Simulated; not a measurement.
# Ni2, r2SCAN: a self-consistent calculation at fixed positions

Program: an electronic-structure code (development build), plane waves with its own PAW datasets. The cell is a known structure type with other elements put in, at an estimated volume. It was generated, and needn't be a real material.

## Input

Lengths are in Å, energies in eV and positions fractional. Keys for the starting density, mixing and convergence are left out.

```yaml
crystal:
  lattice:
    - [2.514627, 0.0, 0.0]
    - [-1.257309, 2.177734, 0.0]
    - [0.0, 0.0, 3.981978]
  atoms:
    - { symbol: Ni, position: [0.33333, 0.66667, 0.25], spin: 2.0 }
    - { symbol: Ni, position: [0.66666, 0.33333, 0.75], spin: -2.0 }
kpoints:
  mp_grid: { grid: [8, 8, 5], shift: [0.0, 0.0, 0.0] }
magnetization:
  spin_polarized: true
scf:
  occupations: { method: fermi_dirac, width: 0.032 }
hamiltonian:
  pseudopotentials: { kind: paw }
  xc: r2scan
basis:
  ecutwfc: 500
```

## Result

- Free energy: -11690.4613 eV per cell, -5845.2307 eV per atom (its zero depends on the PAW datasets)
- Energy extrapolated to zero smearing: -11690.4544 eV per cell
- Valence electrons: 36
- k-points at the start of the run: 30
- Spin: collinear
- Total spin moment of the cell: about -1.4 μB

Electrons near each atom are the smooth valence density's integral over a sphere (radii in Å: Ni 1.38). The spheres may overlap, only waves up to 11 Å⁻¹ are summed, and the values aren't ionic charges. The spin moments are the program's own, from other spheres that don't overlap.

| Atom | Electrons | Spin moment, μB |
|---|---|---|
| Ni 1 | 18.03 | -0.77 |
| Ni 2 | 18.03 | -0.77 |

Long-wave Fourier components of the smooth valence density, as its integral over the cell times exp(-iG·r), in electrons:

| h k l | d, Å | Re | Im |
|---|---|---|---|
| 1 0 0 | 2.178 | -11.2 | 0.00 |
| 0 1 0 | 2.178 | -11.2 | 0.00 |
| 1 -1 0 | 2.178 | -11.2 | 0.00 |
| 0 0 2 | 1.991 | -20.8 | 0.00 |
| 1 0 1 | 1.911 | -17.4 | 0.00 |
| 1 0 -1 | 1.911 | 17.4 | 0.00 |
| 0 1 1 | 1.911 | 17.4 | 0.00 |
| 0 1 -1 | 1.911 | -17.4 | 0.00 |
| 1 -1 1 | 1.911 | 17.4 | 0.00 |
| 1 -1 -1 | 1.911 | -17.4 | 0.00 |
| 0 1 2 | 1.469 | 7.65 | 0.00 |
| 0 1 -2 | 1.469 | 7.65 | 0.00 |
| 1 0 2 | 1.469 | 7.65 | 0.00 |
| 1 0 -2 | 1.469 | 7.65 | 0.00 |

This state isn't known to be the ground state.
